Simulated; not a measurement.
# Se2Sc2K2, r2SCAN: a self-consistent calculation at fixed positions

Program: an electronic-structure code (development build), plane waves with its own PAW datasets. The cell is a known structure type with other elements put in, then strained and with its atoms displaced. It was generated, and needn't be a real material.

## Input

Lengths are in Å, energies in eV and positions fractional. Keys for the starting density, mixing and convergence are left out.

```yaml
crystal:
  lattice:
    - [4.926944, 0.032844, -0.173489]
    - [0.032844, 4.937329, 0.075507]
    - [-0.276672, 0.120414, 7.79722]
  atoms:
    - { symbol: Se, position: [0.231256, 0.178177, 0.169089] }
    - { symbol: Se, position: [0.723244, 0.686545, 0.795357] }
    - { symbol: Sc, position: [0.8019, 0.212411, 0.954112] }
    - { symbol: Sc, position: [0.23269, 0.810821, 0.992] }
    - { symbol: K, position: [0.287317, 0.260818, 0.739316] }
    - { symbol: K, position: [0.748366, 0.722901, 0.324813] }
kpoints:
  mp_grid: { grid: [4, 4, 3], shift: [0.0, 0.5, 0.5] }
magnetization:
  spin_polarized: false
scf:
  occupations: { method: fermi_dirac }
  lower_state_search: "off"
hamiltonian:
  pseudopotentials: { kind: paw }
  xc: r2scan
total_charge: -2
basis:
  ecutwfc: 500
```

## Result

- Free energy: -18310.4206 eV per cell, -3051.7368 eV per atom (its zero depends on the PAW datasets)
- Energy extrapolated to zero smearing: -18310.3197 eV per cell
- Valence electrons: 74
- k-points at the start of the run: 24
- Spin: not polarised

Electrons near each atom are the smooth valence density's integral over a sphere (radii in Å: Se 1.40, Sc 1.40, K 1.40). The spheres may overlap, only waves up to 11 Å⁻¹ are summed, and the values aren't ionic charges.

| Atom | Electrons |
|---|---|
| Se 1 | 15.30 |
| Se 2 | 15.19 |
| Sc 3 | 9.83 |
| Sc 4 | 9.92 |
| K 5 | 8.03 |
| K 6 | 7.90 |

Long-wave Fourier components of the smooth valence density, as its integral over the cell times exp(-iG·r), in electrons:

| h k l | d, Å | Re | Im |
|---|---|---|---|
| 0 0 1 | 7.780 | 26.9 | 5.52 |
| 0 1 0 | 4.935 | 4.42 | -0.20 |
| 1 0 0 | 4.917 | 1.45 | -0.32 |
| 1 0 -1 | 4.296 | 17.3 | -1.84 |
| 0 1 1 | 4.228 | -1.17 | -13.4 |
| 0 1 -1 | 4.109 | 14.6 | 3.81 |
| 1 0 1 | 4.029 | -9.87 | -9.68 |
| 0 0 2 | 3.890 | -12.6 | 5.10 |
| 1 1 0 | 3.510 | -17.1 | -15.0 |
| 1 -1 0 | 3.458 | 21.8 | -8.07 |
| 1 -1 -1 | 3.247 | -4.17 | -1.80 |
| 1 1 -1 | 3.234 | 9.83 | -7.96 |
| 1 1 1 | 3.166 | 6.48 | -5.75 |
| 1 0 -2 | 3.162 | 27.8 | -2.06 |

This state isn't known to be the ground state.
